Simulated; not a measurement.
# Ba7F16, r2SCAN: a self-consistent calculation at fixed positions

Program: an electronic-structure code (development build), plane waves with its own PAW datasets. The cell is a crystal's, with a point defect. It was generated, and needn't be a real material.

## Input

Lengths are in Å, energies in eV and positions fractional. Keys for the starting density, mixing and convergence are left out.

```yaml
crystal:
  lattice:
    - [0.0, 6.18541628, 6.18541628]
    - [6.18541628, 0.0, 6.18541628]
    - [6.18541628, 6.18541628, 0.0]
  atoms:
    - { symbol: Ba, position: [0.0, 0.0, 0.5] }
    - { symbol: Ba, position: [0.0, 0.5, 0.0] }
    - { symbol: Ba, position: [0.0, 0.5, 0.5] }
    - { symbol: Ba, position: [0.5, 0.0, 0.0] }
    - { symbol: Ba, position: [0.5, 0.0, 0.5] }
    - { symbol: Ba, position: [0.5, 0.5, 0.0] }
    - { symbol: Ba, position: [0.5, 0.5, 0.5] }
    - { symbol: F, position: [0.125251977, 0.125251977, 0.125251977], spin: 0.125 }
    - { symbol: F, position: [0.125251977, 0.125251977, 0.624244069], spin: 0.125 }
    - { symbol: F, position: [0.125251977, 0.624244069, 0.125251977], spin: 0.125 }
    - { symbol: F, position: [0.125, 0.625, 0.625] }
    - { symbol: F, position: [0.624244069, 0.125251977, 0.125251977], spin: 0.125 }
    - { symbol: F, position: [0.625, 0.125, 0.625] }
    - { symbol: F, position: [0.625, 0.625, 0.125] }
    - { symbol: F, position: [0.625, 0.625, 0.625] }
    - { symbol: F, position: [0.375, 0.375, 0.375] }
    - { symbol: F, position: [0.375, 0.375, 0.875] }
    - { symbol: F, position: [0.375, 0.875, 0.375] }
    - { symbol: F, position: [0.375755931, 0.874748023, 0.874748023], spin: 0.125 }
    - { symbol: F, position: [0.875, 0.375, 0.375] }
    - { symbol: F, position: [0.874748023, 0.375755931, 0.874748023], spin: 0.125 }
    - { symbol: F, position: [0.874748023, 0.874748023, 0.375755931], spin: 0.125 }
    - { symbol: F, position: [0.874748023, 0.874748023, 0.874748023], spin: 0.125 }
kpoints:
  mp_grid: { grid: [3, 3, 3], shift: [0.0, 0.0, 0.0] }
magnetization:
  spin_polarized: true
scf:
  occupations: { method: fermi_dirac, width: 0.0318 }
hamiltonian:
  pseudopotentials: { kind: paw }
  xc: r2scan
basis:
  ecutwfc: 500
total_charge: -1
```

## Result

- Free energy: -54744.2815 eV per cell, -2380.1862 eV per atom (its zero depends on the PAW datasets)
- Energy extrapolated to zero smearing: -54744.2532 eV per cell
- Valence electrons: 183
- k-points at the start of the run: 4
- Spin: collinear
- Total spin moment of the cell: about 1.0 μB

Electrons near each atom are the smooth valence density's integral over a sphere (radii in Å: Ba 1.40, F 0.96). The spheres may overlap, only waves up to 11 Å⁻¹ are summed, and the values aren't ionic charges. The spin moments are the program's own, from other spheres that don't overlap.

| Atom | Electrons | Spin moment, μB |
|---|---|---|
| Ba 1 | 7.36 | 0.00 |
| Ba 2 | 7.36 | 0.00 |
| Ba 3 | 7.36 | 0.00 |
| Ba 4 | 7.36 | 0.00 |
| Ba 5 | 7.36 | 0.00 |
| Ba 6 | 7.36 | 0.00 |
| Ba 7 | 7.36 | 0.00 |
| F 8 | 6.67 | 0.13 |
| F 9 | 6.67 | 0.13 |
| F 10 | 6.67 | 0.13 |
| F 11 | 6.74 | 0.00 |
| F 12 | 6.67 | 0.13 |
| F 13 | 6.74 | 0.00 |
| F 14 | 6.74 | 0.00 |
| F 15 | 6.74 | 0.00 |
| F 16 | 6.74 | 0.00 |
| F 17 | 6.74 | 0.00 |
| F 18 | 6.74 | 0.00 |
| F 19 | 6.67 | 0.13 |
| F 20 | 6.74 | 0.00 |
| F 21 | 6.67 | 0.13 |
| F 22 | 6.67 | 0.13 |
| F 23 | 6.67 | 0.13 |

Long-wave Fourier components of the smooth valence density, as its integral over the cell times exp(-iG·r), in electrons:

| h k l | d, Å | Re | Im |
|---|---|---|---|
| 0 0 1 | 7.142 | -7.77 | 0.00 |
| 0 1 0 | 7.142 | -7.77 | 0.00 |
| 1 0 0 | 7.142 | -7.77 | 0.00 |
| 1 1 1 | 7.142 | -7.77 | 0.00 |
| 0 1 1 | 6.185 | -7.36 | 0.00 |
| 1 0 1 | 6.185 | -7.36 | 0.00 |
| 1 1 0 | 6.185 | -7.36 | 0.00 |
| 0 1 -1 | 4.374 | -5.65 | 0.00 |
| 1 0 -1 | 4.374 | -5.65 | 0.00 |
| 1 1 2 | 4.374 | -5.65 | 0.00 |
| 1 2 1 | 4.374 | -5.65 | 0.00 |
| 1 -1 0 | 4.374 | -5.65 | 0.00 |
| 2 1 1 | 4.374 | -5.65 | 0.00 |
| 0 1 2 | 3.730 | -4.75 | 0.00 |

This state isn't known to be the ground state.
